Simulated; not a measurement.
# B2Lu, r2SCAN: a self-consistent calculation at fixed positions

Program: an electronic-structure code (development build), plane waves with its own PAW datasets. The cell is strained, with displaced atoms. It was generated, and needn't be a real material.

## Input

Lengths are in Å, energies in eV and positions fractional. Keys for the starting density, mixing and convergence are left out.

```yaml
crystal:
  lattice:
    - [3.235765, -0.011703, 0.001141]
    - [-1.628017, 2.78133, -0.010646]
    - [0.001303, -0.013291, 3.70209]
  atoms:
    - { symbol: B, position: [0.320812, 0.656178, 0.476873] }
    - { symbol: B, position: [0.636147, 0.344851, 0.530219] }
    - { symbol: Lu, position: [0.037295, 0.065769, 0.02301] }
kpoints:
  mp_grid: { grid: [6, 6, 5], shift: [0.0, 0.0, 0.0] }
magnetization:
  spin_polarized: false
scf:
  occupations: { method: fermi_dirac, width: 0.0137 }
  lower_state_search: "off"
hamiltonian:
  pseudopotentials: { kind: paw }
  xc: r2scan
basis:
  ecutwfc: 500
```

## Result

- Free energy: -15058.7100 eV per cell, -5019.5700 eV per atom (its zero depends on the PAW datasets)
- Energy extrapolated to zero smearing: -15058.7097 eV per cell
- Valence electrons: 31
- k-points at the start of the run: 92
- Spin: not polarised

Electrons near each atom are the smooth valence density's integral over a sphere (radii in Å: B 1.15, Lu 1.40). The spheres may overlap, only waves up to 11 Å⁻¹ are summed, and the values aren't ionic charges.

| Atom | Electrons |
|---|---|
| B 1 | 3.13 |
| B 2 | 3.09 |
| Lu 3 | 23.27 |

Long-wave Fourier components of the smooth valence density, as the integral over the cell of the density times exp(-iG·r), in electrons:

| h k l | d, Å | Re | Im |
|---|---|---|---|
| 0 0 1 | 3.702 | 15.4 | -2.71 |
| 1 -1 0 | 2.804 | 15.3 | 2.81 |
| 1 0 0 | 2.787 | 14.6 | -4.03 |
| 0 1 0 | 2.775 | 13.6 | -6.60 |
| 1 -1 1 | 2.240 | 14.8 | 0.58 |
| 1 -1 -1 | 2.231 | 13.5 | 4.45 |
| 1 0 -1 | 2.230 | 14.9 | -1.07 |
| 0 1 -1 | 2.228 | 14.0 | -3.67 |
| 1 0 1 | 2.223 | 13.5 | -5.03 |
| 0 1 1 | 2.213 | 12.8 | -7.30 |
| 0 0 2 | 1.851 | 11.6 | -3.27 |
| 2 -1 0 | 1.618 | 9.77 | -0.49 |
| 1 -2 0 | 1.611 | 8.08 | 5.36 |
| 1 1 0 | 1.601 | 7.76 | -5.68 |

This state isn't known to be the ground state.
